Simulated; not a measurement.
# Nb6Rb2, PBE: a self-consistent calculation at fixed positions

Program: an electronic-structure code (development build), plane waves with its own PAW datasets. The cell is a known structure type with other elements put in, at an estimated volume. It was generated, and needn't be a real material.

## Input

Lengths are in Å, energies in eV and positions fractional. Keys for the starting density, mixing and convergence are left out.

```yaml
crystal:
  lattice:
    - [5.539248, 0.0, 0.0]
    - [0.0, 5.539248, 0.0]
    - [0.0, 0.0, 5.539248]
  atoms:
    - { symbol: Nb, position: [0.25, 0.0, 0.5] }
    - { symbol: Nb, position: [0.5, 0.75, 0.0] }
    - { symbol: Nb, position: [0.75, 0.0, 0.5] }
    - { symbol: Nb, position: [0.5, 0.25, 0.0] }
    - { symbol: Nb, position: [0.0, 0.5, 0.75] }
    - { symbol: Nb, position: [0.0, 0.5, 0.25] }
    - { symbol: Rb, position: [0.0, 0.0, 0.0] }
    - { symbol: Rb, position: [0.5, 0.5, 0.5] }
kpoints:
  mp_grid: { grid: [3, 3, 3], shift: [0.5, 0.5, 0.5] }
magnetization:
  spin_polarized: false
scf:
  occupations: { method: fermi_dirac }
  lower_state_search: "off"
hamiltonian:
  pseudopotentials: { kind: paw }
  xc: pbe
basis:
  ecutwfc: 420
```

## Result

- Free energy: -33835.4465 eV per cell, -4229.4308 eV per atom (its zero depends on the PAW datasets)
- Energy extrapolated to zero smearing: -33835.2543 eV per cell
- Valence electrons: 96
- k-points at the start of the run: 4
- Spin: not polarised

Electrons near each atom are the smooth valence density's integral over a sphere (radii in Å: Nb 1.40, Rb 1.40). The spheres may overlap, only waves up to 11 Å⁻¹ are summed, and the values aren't ionic charges.

| Atom | Electrons |
|---|---|
| Nb 1 | 11.25 |
| Nb 2 | 11.25 |
| Nb 3 | 11.25 |
| Nb 4 | 11.25 |
| Nb 5 | 11.25 |
| Nb 6 | 11.25 |
| Rb 7 | 7.79 |
| Rb 8 | 7.79 |

Long-wave Fourier components of the smooth valence density, as its integral over the cell times exp(-iG·r), in electrons:

| h k l | d, Å | Re | Im |
|---|---|---|---|
| 0 1 1 | 3.917 | -6.46 | 0.00 |
| 0 1 -1 | 3.917 | -6.46 | 0.00 |
| 1 0 1 | 3.917 | -6.46 | 0.00 |
| 1 0 -1 | 3.917 | -6.46 | 0.00 |
| 1 1 0 | 3.917 | -6.46 | 0.00 |
| 1 -1 0 | 3.917 | -6.46 | 0.00 |
| 0 0 2 | 2.770 | 19.7 | 0.00 |
| 0 2 0 | 2.770 | 19.7 | 0.00 |
| 2 0 0 | 2.770 | 19.7 | 0.00 |
| 0 1 2 | 2.477 | 21.0 | 0.00 |
| 0 1 -2 | 2.477 | 21.0 | 0.00 |
| 0 2 1 | 2.477 | -21.0 | 0.00 |
| 0 2 -1 | 2.477 | -21.0 | 0.00 |
| 1 0 2 | 2.477 | -21.0 | 0.00 |

This state isn't known to be the ground state.
